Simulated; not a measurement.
# Co6B6Y3, PBE: a self-consistent calculation at fixed positions

Program: an electronic-structure code (development build), plane waves with its own PAW datasets. The cell is a slab in vacuum. It was generated, and needn't be a real material.

## Input

Lengths are in Å, energies in eV and positions fractional. Keys for the starting density, mixing and convergence are left out.

```yaml
crystal:
  lattice:
    - [3.468851, 0.0, 0.0]
    - [0.023338, 3.463813, 0.0]
    - [0.0, 0.0, 29.33486276]
  atoms:
    - { symbol: Co, position: [0.928443, 0.406957, 0.33342614] }
    - { symbol: Co, position: [0.408101, 0.897775, 0.47842721] }
    - { symbol: Co, position: [0.897052, 0.443393, 0.64052138] }
    - { symbol: Co, position: [0.470445, 0.941555, 0.32921487] }
    - { symbol: Co, position: [0.886245, 0.392503, 0.48349415] }
    - { symbol: Co, position: [0.387879, 0.974423, 0.64486898] }
    - { symbol: B, position: [0.429035, 0.439811, 0.28975762] }
    - { symbol: B, position: [0.895086, 0.912419, 0.44619953] }
    - { symbol: B, position: [0.418683, 0.405334, 0.5995677] }
    - { symbol: B, position: [0.905872, 0.951135, 0.36476967] }
    - { symbol: B, position: [0.364345, 0.384707, 0.52746381] }
    - { symbol: B, position: [0.936489, 0.916994, 0.6814458] }
    - { symbol: "Y", position: [0.469825, 0.420822, 0.40807083] }
    - { symbol: "Y", position: [0.914479, 0.945846, 0.565869] }
    - { symbol: "Y", position: [0.365146, 0.427792, 0.71024238] }
kpoints:
  mp_grid: { grid: [5, 5, 1], shift: [0.5, 0.5, 0.0] }
magnetization:
  spin_polarized: false
scf:
  occupations: { method: fermi_dirac }
  lower_state_search: "off"
hamiltonian:
  pseudopotentials: { kind: paw }
  xc: pbe
efield:
  axis: 3
  dipole_correction: true
basis:
  ecutwfc: 420
```

## Result

- Free energy: -43239.8083 eV per cell, -2882.6539 eV per atom (its zero depends on the PAW datasets)
- Energy extrapolated to zero smearing: -43239.6320 eV per cell
- Valence electrons: 153
- k-points at the start of the run: 13
- Spin: not polarised

Electrons near each atom are the smooth valence density's integral over a sphere (radii in Å: Co 1.39, B 1.15, Y 1.40). The spheres may overlap, only waves up to 11 Å⁻¹ are summed, and the values aren't ionic charges.

| Atom | Electrons |
|---|---|
| Co 1 | 17.48 |
| Co 2 | 17.47 |
| Co 3 | 17.55 |
| Co 4 | 17.44 |
| Co 5 | 17.42 |
| Co 6 | 17.65 |
| B 7 | 2.50 |
| B 8 | 3.18 |
| B 9 | 2.97 |
| B 10 | 3.34 |
| B 11 | 2.82 |
| B 12 | 3.13 |
| Y 13 | 9.25 |
| Y 14 | 9.17 |
| Y 15 | 9.27 |

Long-wave Fourier components of the smooth valence density, as its integral over the cell times exp(-iG·r), in electrons:

| h k l | d, Å | Re | Im |
|---|---|---|---|
| 0 0 1 | 29.335 | -105 | 0.71 |
| 0 0 2 | 14.667 | 10.9 | 0.73 |
| 0 0 3 | 9.778 | 40.8 | -2.32 |
| 0 0 4 | 7.334 | -18.3 | 4.74 |
| 0 0 5 | 5.867 | -33.7 | -14.2 |
| 0 0 6 | 4.889 | 57.6 | 30.2 |
| 0 0 7 | 4.191 | -39.7 | -37.8 |
| 0 0 8 | 3.667 | 5.44 | 23.6 |
| 1 0 0 | 3.469 | -6.08 | 1.64 |
| 0 1 0 | 3.464 | -2.18 | -9.45 |
| 1 0 1 | 3.445 | 8.27 | 0.00 |
| 1 0 -1 | 3.445 | -4.69 | -7.27 |
| 0 1 1 | 3.440 | -0.34 | 4.33 |
| 0 1 -1 | 3.440 | -0.68 | 6.12 |

This state isn't known to be the ground state.
